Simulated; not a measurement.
# Au3Mg3Er3, PBE: a self-consistent calculation at fixed positions

Program: an electronic-structure code (development build), plane waves with its own PAW datasets. The cell is a known structure type with other elements put in, then strained and with its atoms displaced. It was generated, and needn't be a real material.

## Input

Lengths are in Å, energies in eV and positions fractional. Keys for the starting density, mixing and convergence are left out.

```yaml
crystal:
  lattice:
    - [7.612151, 0.051924, -0.001801]
    - [-3.761108, 6.6028, 0.06852]
    - [-0.00099, 0.042911, 4.22023]
  atoms:
    - { symbol: Au, position: [0.340001, 0.695495, 0.492995] }
    - { symbol: Au, position: [0.648825, 0.327079, 0.481465] }
    - { symbol: Mg, position: [0.260361, 0.988316, 0.515193] }
    - { symbol: Mg, position: [0.734965, 0.762802, 0.506592] }
    - { symbol: Mg, position: [0.964606, 0.237727, 0.471909] }
    - { symbol: Au, position: [0.953187, 0.986268, 0.036919] }
    - { symbol: Er, position: [0.597987, 0.000749, 0.034334] }
    - { symbol: Er, position: [0.418242, 0.418307, 0.985113] }
    - { symbol: Er, position: [0.015546, 0.579028, 0.005189] }
kpoints:
  mp_grid: { grid: [3, 3, 4], shift: [0.0, 0.0, 0.5] }
magnetization:
  spin_polarized: false
scf:
  occupations: { method: fermi_dirac }
  lower_state_search: "off"
hamiltonian:
  pseudopotentials: { kind: paw }
  xc: pbe
basis:
  ecutwfc: 420
```

## Result

- Free energy: -81483.1639 eV per cell, -9053.6849 eV per atom (its zero depends on the PAW datasets)
- Energy extrapolated to zero smearing: -81482.3074 eV per cell
- Valence electrons: 153
- k-points at the start of the run: 18
- Spin: not polarised

Electrons near each atom are the smooth valence density's integral over a sphere (radii in Å: Au 1.40, Mg 1.40, Er 1.40). The spheres may overlap, only waves up to 11 Å⁻¹ are summed, and the values aren't ionic charges.

| Atom | Electrons |
|---|---|
| Au 1 | 17.95 |
| Au 2 | 17.90 |
| Mg 3 | 9.00 |
| Mg 4 | 9.07 |
| Mg 5 | 9.04 |
| Au 6 | 17.94 |
| Er 7 | 20.07 |
| Er 8 | 19.94 |
| Er 9 | 19.95 |

Long-wave Fourier components of the smooth valence density, as its integral over the cell times exp(-iG·r), in electrons:

| h k l | d, Å | Re | Im |
|---|---|---|---|
| 1 0 0 | 6.640 | -9.27 | 6.08 |
| 0 1 0 | 6.627 | -1.01 | 2.74 |
| 1 -1 0 | 6.562 | -9.54 | 6.89 |
| 0 0 1 | 4.220 | 12.3 | -8.82 |
| 1 1 0 | 3.844 | 16.4 | 22.0 |
| 2 -1 0 | 3.806 | 2.56 | -1.54 |
| 1 -2 0 | 3.799 | 15.8 | 21.3 |
| 0 1 1 | 3.593 | 1.32 | -6.48 |
| 1 0 1 | 3.577 | 15.8 | 0.24 |
| 1 -1 -1 | 3.567 | 6.31 | 2.46 |
| 1 0 -1 | 3.546 | 5.61 | 4.49 |
| 1 -1 1 | 3.532 | 13.2 | 8.86 |
| 0 1 -1 | 3.527 | 3.81 | 5.12 |
| 2 0 0 | 3.320 | 21.8 | 4.87 |

This state isn't known to be the ground state.
